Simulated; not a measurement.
# Li4Sn6Er2, PBE +U: a self-consistent calculation at fixed positions

Program: an electronic-structure code (development build), plane waves with its own PAW datasets. The cell is a known structure type with other elements put in, at an estimated volume. It was generated, and needn't be a real material.

## Input

Lengths are in Å, energies in eV and positions fractional. Keys for the starting density, mixing and convergence are left out.

```yaml
crystal:
  lattice:
    - [5.55803247, 2.58519867, 0.0]
    - [5.55803247, -2.58519867, -4.05736356]
    - [0.0, 5.17039733, -4.05736356]
  atoms:
    - { symbol: Li, position: [0.23925, 0.07975, 0.42025] }
    - { symbol: Li, position: [0.73925, 0.57975, 0.92025] }
    - { symbol: Li, position: [0.26075, 0.42025, 0.07975] }
    - { symbol: Li, position: [0.76075, 0.92025, 0.57975] }
    - { symbol: Sn, position: [0.25, 0.75, 0.25] }
    - { symbol: Sn, position: [0.75, 0.25, 0.75] }
    - { symbol: Sn, position: [0.03535, 0.67845, 0.82155] }
    - { symbol: Sn, position: [0.53535, 0.17845, 0.32155] }
    - { symbol: Sn, position: [0.46465, 0.82155, 0.67845] }
    - { symbol: Sn, position: [0.96465, 0.32155, 0.17845] }
    - { symbol: Er, position: [0.0, 0.0, 0.0], spin: 3.0 }
    - { symbol: Er, position: [0.5, 0.5, 0.5], spin: -3.0 }
kpoints:
  mp_grid: { grid: [4, 3, 3], shift: [0.0, 0.5, 0.0] }
magnetization:
  spin_polarized: true
scf:
  occupations: { method: fermi_dirac }
hamiltonian:
  pseudopotentials: { kind: paw }
  xc: pbe
  hubbard:
    projectors: all-electron-ortho-atomic
    sites: [{ species: Er, l: f, u: 8.18, j: 0.53 }]
basis:
  ecutwfc: 420
```

## Result

- Free energy: -61128.3125 eV per cell, -5094.0260 eV per atom (its zero depends on the PAW datasets)
- Energy extrapolated to zero smearing: -61128.2358 eV per cell
- Valence electrons: 140
- k-points at the start of the run: 19 (the crystal's symmetry wasn't imposed)
- Spin: collinear
- Total spin moment of the cell: about 0.0 μB

Electrons near each atom are the smooth valence density's integral over a sphere (radii in Å: Li 1.40, Sn 1.40, Er 1.40). The spheres may overlap, only waves up to 11 Å⁻¹ are summed, and the values aren't ionic charges. The spin moments are the program's own, from other spheres that don't overlap.

| Atom | Electrons | Spin moment, μB |
|---|---|---|
| Li 1 | 3.29 | 0.00 |
| Li 2 | 3.29 | 0.00 |
| Li 3 | 3.29 | 0.00 |
| Li 4 | 3.29 | 0.00 |
| Sn 5 | 12.54 | 0.00 |
| Sn 6 | 12.54 | 0.00 |
| Sn 7 | 12.60 | 0.00 |
| Sn 8 | 12.60 | 0.00 |
| Sn 9 | 12.60 | 0.00 |
| Sn 10 | 12.60 | 0.00 |
| Er 11 | 20.74 | 3.04 |
| Er 12 | 20.73 | -3.04 |

Long-wave Fourier components of the smooth valence density, as its integral over the cell times exp(-iG·r), in electrons:

| h k l | d, Å | Re | Im |
|---|---|---|---|
| 1 1 0 | 5.558 | 46.7 | 0.00 |
| 1 0 1 | 4.688 | 36.5 | 0.00 |
| 0 1 -1 | 4.688 | 36.5 | 0.00 |
| 0 1 1 | 4.057 | 5.25 | 0.00 |
| 1 0 -1 | 3.277 | 59.1 | 0.00 |
| 1 2 1 | 3.277 | 59.1 | 0.00 |
| 1 -1 0 | 3.068 | -3.99 | 0.00 |
| 0 2 0 | 3.068 | -3.99 | 0.00 |
| 1 1 2 | 3.068 | -4.02 | 0.00 |
| 0 0 2 | 3.068 | -4.01 | 0.00 |
| 2 1 1 | 3.012 | -9.62 | 0.00 |
| 1 2 -1 | 3.012 | -9.63 | 0.00 |
| 2 2 0 | 2.779 | 10.9 | 0.00 |
| 1 -1 2 | 2.585 | 74.7 | 0.00 |

This state isn't known to be the ground state. An open f shell has many self-consistent states, and a run often ends in a higher one.
